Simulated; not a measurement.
# Sn2Nb6, PBE: a self-consistent calculation at fixed positions

Program: an electronic-structure code (development build), plane waves with its own PAW datasets. The cell is strained, with displaced atoms. It was generated, and needn't be a real material.

## Input

Lengths are in Å, energies in eV and positions fractional. Keys for the starting density, mixing and convergence are left out.

```yaml
crystal:
  lattice:
    - [5.247779, -0.024415, 0.022322]
    - [-0.024415, 5.356905, 0.058355]
    - [0.022322, 0.058355, 5.282227]
  atoms:
    - { symbol: Sn, position: [0.990634, 0.02014, 0.994849] }
    - { symbol: Sn, position: [0.489423, 0.497222, 0.516276] }
    - { symbol: Nb, position: [0.258243, 0.007945, 0.50729] }
    - { symbol: Nb, position: [0.501571, 0.761177, 0.003903] }
    - { symbol: Nb, position: [0.737905, 0.004537, 0.500579] }
    - { symbol: Nb, position: [0.510113, 0.253986, 0.983754] }
    - { symbol: Nb, position: [0.005035, 0.491962, 0.754187] }
    - { symbol: Nb, position: [0.984127, 0.499728, 0.254507] }
kpoints:
  mp_grid: { grid: [4, 4, 4], shift: [0.0, 0.0, 0.0] }
magnetization:
  spin_polarized: false
scf:
  occupations: { method: fermi_dirac }
  lower_state_search: "off"
hamiltonian:
  pseudopotentials: { kind: paw }
  xc: pbe
basis:
  ecutwfc: 420
```

## Result

- Free energy: -39363.3142 eV per cell, -4920.4143 eV per atom (its zero depends on the PAW datasets)
- Energy extrapolated to zero smearing: -39363.1744 eV per cell
- Valence electrons: 106
- k-points at the start of the run: 36
- Spin: not polarised

Electrons near each atom are the smooth valence density's integral over a sphere (radii in Å: Sn 1.40, Nb 1.40). The spheres may overlap, only waves up to 11 Å⁻¹ are summed, and the values aren't ionic charges.

| Atom | Electrons |
|---|---|
| Sn 1 | 12.60 |
| Sn 2 | 12.62 |
| Nb 3 | 11.47 |
| Nb 4 | 11.41 |
| Nb 5 | 11.48 |
| Nb 6 | 11.48 |
| Nb 7 | 11.48 |
| Nb 8 | 11.42 |

Long-wave Fourier components of the smooth valence density, as its integral over the cell times exp(-iG·r), in electrons:

| h k l | d, Å | Re | Im |
|---|---|---|---|
| 0 1 0 | 5.356 | 0.37 | -3.07 |
| 0 0 1 | 5.281 | -0.01 | 2.88 |
| 1 0 0 | 5.247 | -1.38 | 1.37 |
| 0 1 1 | 3.803 | 4.33 | -0.68 |
| 1 -1 0 | 3.766 | 0.57 | 2.09 |
| 1 0 1 | 3.739 | 4.98 | 0.50 |
| 1 1 0 | 3.731 | 1.25 | -0.83 |
| 0 1 -1 | 3.720 | 1.20 | -0.09 |
| 1 0 -1 | 3.706 | 2.06 | 3.11 |
| 1 -1 -1 | 3.080 | 0.15 | 0.14 |
| 1 1 1 | 3.078 | -0.04 | -0.20 |
| 1 -1 1 | 3.053 | -0.19 | 2.29 |
| 1 1 -1 | 3.017 | 2.35 | -2.41 |
| 0 2 0 | 2.678 | 26.3 | -0.76 |

This state isn't known to be the ground state.
